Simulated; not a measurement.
# Ga8N7C, r2SCAN: a self-consistent calculation at fixed positions

Program: an electronic-structure code (development build), plane waves with its own PAW datasets. The cell is a crystal's, with a point defect. It was generated, and needn't be a real material.

## Input

Lengths are in Å, energies in eV and positions fractional. Keys for the starting density, mixing and convergence are left out.

```yaml
crystal:
  lattice:
    - [0.0, 4.50558321, 4.50558321]
    - [4.50558321, 0.0, 4.50558321]
    - [4.50558321, 4.50558321, 0.0]
  atoms:
    - { symbol: Ga, position: [0.0, 0.0, 0.0] }
    - { symbol: Ga, position: [0.0, 0.0, 0.5] }
    - { symbol: Ga, position: [0.0, 0.5, 0.0] }
    - { symbol: Ga, position: [0.013340364, 0.495553212, 0.495553212] }
    - { symbol: Ga, position: [0.5, 0.0, 0.0] }
    - { symbol: Ga, position: [0.495553212, 0.013340364, 0.495553212] }
    - { symbol: Ga, position: [0.495553212, 0.495553212, 0.013340364] }
    - { symbol: Ga, position: [0.495553212, 0.495553212, 0.495553212] }
    - { symbol: "N", position: [0.125, 0.125, 0.125] }
    - { symbol: "N", position: [0.125, 0.125, 0.625] }
    - { symbol: "N", position: [0.125, 0.625, 0.125] }
    - { symbol: "N", position: [0.125, 0.625, 0.625] }
    - { symbol: "N", position: [0.625, 0.125, 0.125] }
    - { symbol: "N", position: [0.625, 0.125, 0.625] }
    - { symbol: "N", position: [0.625, 0.625, 0.125] }
    - { symbol: C, position: [0.625, 0.625, 0.625], spin: 1.0 }
kpoints:
  mp_grid: { grid: [4, 4, 4], shift: [0.0, 0.0, 0.0] }
magnetization:
  spin_polarized: true
scf:
  occupations: { method: fermi_dirac, width: 0.0224 }
hamiltonian:
  pseudopotentials: { kind: paw }
  xc: r2scan
basis:
  ecutwfc: 500
```

## Result

- Free energy: -33273.9889 eV per cell, -2079.6243 eV per atom (its zero depends on the PAW datasets)
- Energy extrapolated to zero smearing: -33273.9857 eV per cell
- Valence electrons: 143
- k-points at the start of the run: 8
- Spin: collinear
- Total spin moment of the cell: about 0.9 μB

Electrons near each atom are the smooth valence density's integral over a sphere (radii in Å: Ga 1.40, N 1.02, C 1.06). The spheres may overlap, only waves up to 11 Å⁻¹ are summed, and the values aren't ionic charges. The spin moments are the program's own, from other spheres that don't overlap.

| Atom | Electrons | Spin moment, μB |
|---|---|---|
| Ga 1 | 12.95 | 0.00 |
| Ga 2 | 12.95 | 0.00 |
| Ga 3 | 12.95 | 0.00 |
| Ga 4 | 13.02 | 0.01 |
| Ga 5 | 12.95 | 0.00 |
| Ga 6 | 13.02 | 0.01 |
| Ga 7 | 13.02 | 0.01 |
| Ga 8 | 13.02 | 0.01 |
| N 9 | 5.03 | 0.00 |
| N 10 | 5.04 | 0.05 |
| N 11 | 5.04 | 0.05 |
| N 12 | 5.04 | 0.05 |
| N 13 | 5.04 | 0.05 |
| N 14 | 5.04 | 0.05 |
| N 15 | 5.04 | 0.05 |
| C 16 | 3.80 | 0.36 |

Long-wave Fourier components of the smooth valence density, as its integral over the cell times exp(-iG·r), in electrons:

| h k l | d, Å | Re | Im |
|---|---|---|---|
| 0 0 1 | 5.203 | 0.64 | -2.54 |
| 0 1 0 | 5.203 | 0.64 | -2.54 |
| 1 0 0 | 5.203 | 0.64 | -2.54 |
| 1 1 1 | 5.203 | -0.64 | -2.54 |
| 0 1 1 | 4.506 | 0.00 | 3.32 |
| 1 0 1 | 4.506 | 0.00 | 3.32 |
| 1 1 0 | 4.506 | 0.00 | 3.32 |
| 0 1 -1 | 3.186 | -0.95 | 0.00 |
| 1 0 -1 | 3.186 | -0.95 | 0.00 |
| 1 1 2 | 3.186 | 0.95 | 0.00 |
| 1 2 1 | 3.186 | 0.95 | 0.00 |
| 1 -1 0 | 3.186 | -0.95 | 0.00 |
| 2 1 1 | 3.186 | 0.95 | 0.00 |
| 0 1 2 | 2.717 | -0.61 | -1.23 |

This state isn't known to be the ground state.
